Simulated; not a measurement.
# SnPtHf, PBE: a self-consistent calculation at fixed positions

Program: an electronic-structure code (development build), plane waves with its own PAW datasets. The cell is a known structure type with other elements put in, then strained and with its atoms displaced. It was generated, and needn't be a real material.

## Input

Lengths are in Å, energies in eV and positions fractional. Keys for the starting density, mixing and convergence are left out.

```yaml
crystal:
  lattice:
    - [-0.226478, 3.397527, 3.392821]
    - [2.971768, 0.012936, 3.153407]
    - [3.099984, 3.28633, -0.115281]
  atoms:
    - { symbol: Sn, position: [0.006584, 0.987123, 0.999631] }
    - { symbol: Pt, position: [0.231848, 0.266931, 0.248543] }
    - { symbol: Hf, position: [0.494514, 0.513221, 0.498094] }
kpoints:
  mp_grid: { grid: [5, 5, 5], shift: [0.5, 0.5, 0.5] }
magnetization:
  spin_polarized: false
scf:
  occupations: { method: fermi_dirac }
  lower_state_search: "off"
hamiltonian:
  pseudopotentials: { kind: paw }
  xc: pbe
basis:
  ecutwfc: 420
```

## Result

- Free energy: -34270.9905 eV per cell, -11423.6635 eV per atom (its zero depends on the PAW datasets)
- Energy extrapolated to zero smearing: -34270.9895 eV per cell
- Valence electrons: 58
- k-points at the start of the run: 63
- Spin: not polarised

Electrons near each atom are the smooth valence density's integral over a sphere (radii in Å: Sn 1.40, Pt 1.40, Hf 1.40). The spheres may overlap, only waves up to 11 Å⁻¹ are summed, and the values aren't ionic charges.

| Atom | Electrons |
|---|---|
| Sn 1 | 12.36 |
| Pt 2 | 17.14 |
| Hf 3 | 23.81 |

Long-wave Fourier components of the smooth valence density, as the integral over the cell of the density times exp(-iG·r), in electrons:

| h k l | d, Å | Re | Im |
|---|---|---|---|
| 1 0 0 | 3.996 | -8.63 | -14.5 |
| 0 0 1 | 3.824 | -9.92 | -13.3 |
| 1 1 1 | 3.635 | -10.1 | 13.8 |
| 0 1 0 | 3.623 | -11.2 | -10.2 |
| 1 0 1 | 3.333 | 15.5 | -0.91 |
| 1 1 0 | 3.314 | 15.4 | -0.63 |
| 0 1 1 | 3.134 | 14.9 | 0.51 |
| 1 0 -1 | 2.412 | 29.6 | 0.92 |
| 2 1 1 | 2.392 | 29.3 | 1.04 |
| 1 -1 0 | 2.315 | 28.0 | 2.61 |
| 0 1 -1 | 2.310 | 28.2 | -1.76 |
| 1 1 2 | 2.253 | 27.4 | 0.11 |
| 1 2 1 | 2.163 | 25.9 | -1.51 |
| 2 1 0 | 2.080 | -8.03 | 6.77 |

This state isn't known to be the ground state.
